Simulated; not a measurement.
# KF3Co, a composed functional: a self-consistent calculation at fixed positions

Program: an electronic-structure code (development build), plane waves with its own PAW datasets. The cell is strained, with displaced atoms. It was generated, and needn't be a real material.

## Input

Lengths are in Å, energies in eV and positions fractional. Keys for the starting density, mixing and convergence are left out.

```yaml
crystal:
  lattice:
    - [4.243614, 0.057156, -0.045703]
    - [0.057156, 4.136047, 0.001599]
    - [-0.045703, 0.001599, 4.049697]
  atoms:
    - { symbol: K, position: [0.99698, 0.003274, 0.014738] }
    - { symbol: F, position: [0.001935, 0.493174, 0.508773] }
    - { symbol: F, position: [0.496167, 0.000803, 0.510082] }
    - { symbol: F, position: [0.50164, 0.492239, 0.0016] }
    - { symbol: Co, position: [0.492131, 0.501821, 0.49877], spin: 3.0 }
kpoints:
  mp_grid: { grid: [3, 3, 3], shift: [0, 0, 0] }
magnetization:
  spin_polarized: true
scf:
  occupations: { method: fermi_dirac, width: 0.0109 }
hamiltonian:
  pseudopotentials: { kind: paw }
  xc:
    exchange: pbe
    correlation: pbe
    exx: { coeff: 0.433, omega: 0.215 }
basis:
  ecutwfc: 420
```

## Result

The hybrid ran on the mesh above. Its free energy and density were then corrected to a 4×4×5 mesh, by adding the change that a PBE run showed between the two meshes.

- Free energy: -9092.7844 eV per cell, -1818.5569 eV per atom (its zero depends on the PAW datasets)
- Valence electrons: 47
- k-points at the start of the run: 14
- Spin: collinear
- Total spin moment of the cell: about 3.0 μB

Electrons near each atom are the smooth valence density's integral over a sphere (radii in Å: K 1.40, F 0.96, Co 1.39). The spheres may overlap, only waves up to 11 Å⁻¹ are summed, and the values aren't ionic charges. The spin moments are the program's own, from other spheres that don't overlap.

| Atom | Electrons | Spin moment, μB |
|---|---|---|
| K 1 | 7.81 | 0.00 |
| F 2 | 6.78 | 0.04 |
| F 3 | 6.79 | 0.04 |
| F 4 | 6.79 | 0.04 |
| Co 5 | 16.20 | 2.70 |

Long-wave Fourier components of the smooth valence density, as its integral over the cell times exp(-iG·r), in electrons:

| h k l | d, Å | Re | Im |
|---|---|---|---|
| 1 0 0 | 4.242 | -13.9 | -0.74 |
| 0 1 0 | 4.135 | -13.9 | -0.58 |
| 0 0 1 | 4.049 | -13.9 | -0.01 |
| 1 1 0 | 3.002 | 11.9 | 0.40 |
| 1 0 -1 | 2.962 | 11.7 | 1.32 |
| 1 -1 0 | 2.921 | 11.6 | 0.76 |
| 1 0 1 | 2.897 | 11.6 | 0.61 |
| 0 1 1 | 2.895 | 11.6 | -0.50 |
| 0 1 -1 | 2.891 | 11.6 | 0.01 |
| 1 1 -1 | 2.429 | 7.42 | 1.08 |
| 1 1 1 | 2.395 | 7.28 | -1.07 |
| 1 -1 -1 | 2.387 | 7.24 | 0.14 |
| 1 -1 1 | 2.351 | 7.10 | -1.96 |
| 2 0 0 | 2.121 | 26.2 | 1.14 |

This state isn't known to be the ground state.
